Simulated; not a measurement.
# Ag2YIn, PBE with spin-orbit coupling: a self-consistent calculation at fixed positions

Program: an electronic-structure code (development build), plane waves with its own PAW datasets. The cell matches entry 1509655 of the Crystallography Open Database, at 1.042 times its volume per atom.

## Input

Lengths are in Å, energies in eV and positions fractional. Keys for the starting density, mixing and convergence are left out.

```yaml
crystal:
  lattice:
    - [0.0, 3.504641, 3.504641]
    - [3.504641, 0.0, 3.504641]
    - [3.504641, 3.504641, 0.0]
  atoms:
    - { symbol: Ag, position: [0.25, 0.25, 0.25] }
    - { symbol: Ag, position: [0.75, 0.75, 0.75] }
    - { symbol: "Y", position: [0.5, 0.5, 0.5] }
    - { symbol: In, position: [0.0, 0.0, 0.0] }
kpoints:
  mp_grid: { grid: [5, 5, 5], shift: [0.0, 0.0, 0.0] }
magnetization:
  noncollinear: true
  spin_orbit: true
scf:
  occupations: { method: gaussian, width: 0.1886 }
hamiltonian:
  pseudopotentials: { kind: paw_fr }
  xc: pbe
basis:
  ecutwfc: 420
```

## Result

- Free energy: -24636.5335 eV per cell, -6159.1334 eV per atom (its zero depends on the PAW datasets)
- Energy extrapolated to zero smearing: -24636.5205 eV per cell
- Valence electrons: 62
- k-points at the start of the run: 10
- Spin: spinor wavefunctions, with every site's spin moment under 0.01 μB

Electrons near each atom are the smooth valence density's integral over a sphere (radii in Å: Ag 1.40, Y 1.40, In 1.40). The spheres may overlap, only waves up to 11 Å⁻¹ are summed, and the values aren't ionic charges.

| Atom | Electrons |
|---|---|
| Ag 1 | 18.11 |
| Ag 2 | 18.11 |
| Y 3 | 8.86 |
| In 4 | 11.46 |

Long-wave Fourier components of the smooth valence density, as the integral over the cell of the density times exp(-iG·r), in electrons:

| h k l | d, Å | Re | Im |
|---|---|---|---|
| 0 0 1 | 4.047 | 2.46 | 0.00 |
| 0 1 0 | 4.047 | 2.46 | 0.00 |
| 1 0 0 | 4.047 | 2.46 | 0.00 |
| 1 1 1 | 4.047 | 2.46 | 0.00 |
| 0 1 1 | 3.505 | -13.2 | 0.00 |
| 1 0 1 | 3.505 | -13.2 | 0.00 |
| 1 1 0 | 3.505 | -13.2 | 0.00 |
| 0 1 -1 | 2.478 | 31.7 | 0.00 |
| 1 0 -1 | 2.478 | 31.7 | 0.00 |
| 1 1 2 | 2.478 | 31.7 | 0.00 |
| 1 2 1 | 2.478 | 31.7 | 0.00 |
| 1 -1 0 | 2.478 | 31.7 | 0.00 |
| 2 1 1 | 2.478 | 31.7 | 0.00 |
| 0 1 2 | 2.113 | 1.93 | 0.00 |

This state isn't known to be the ground state.
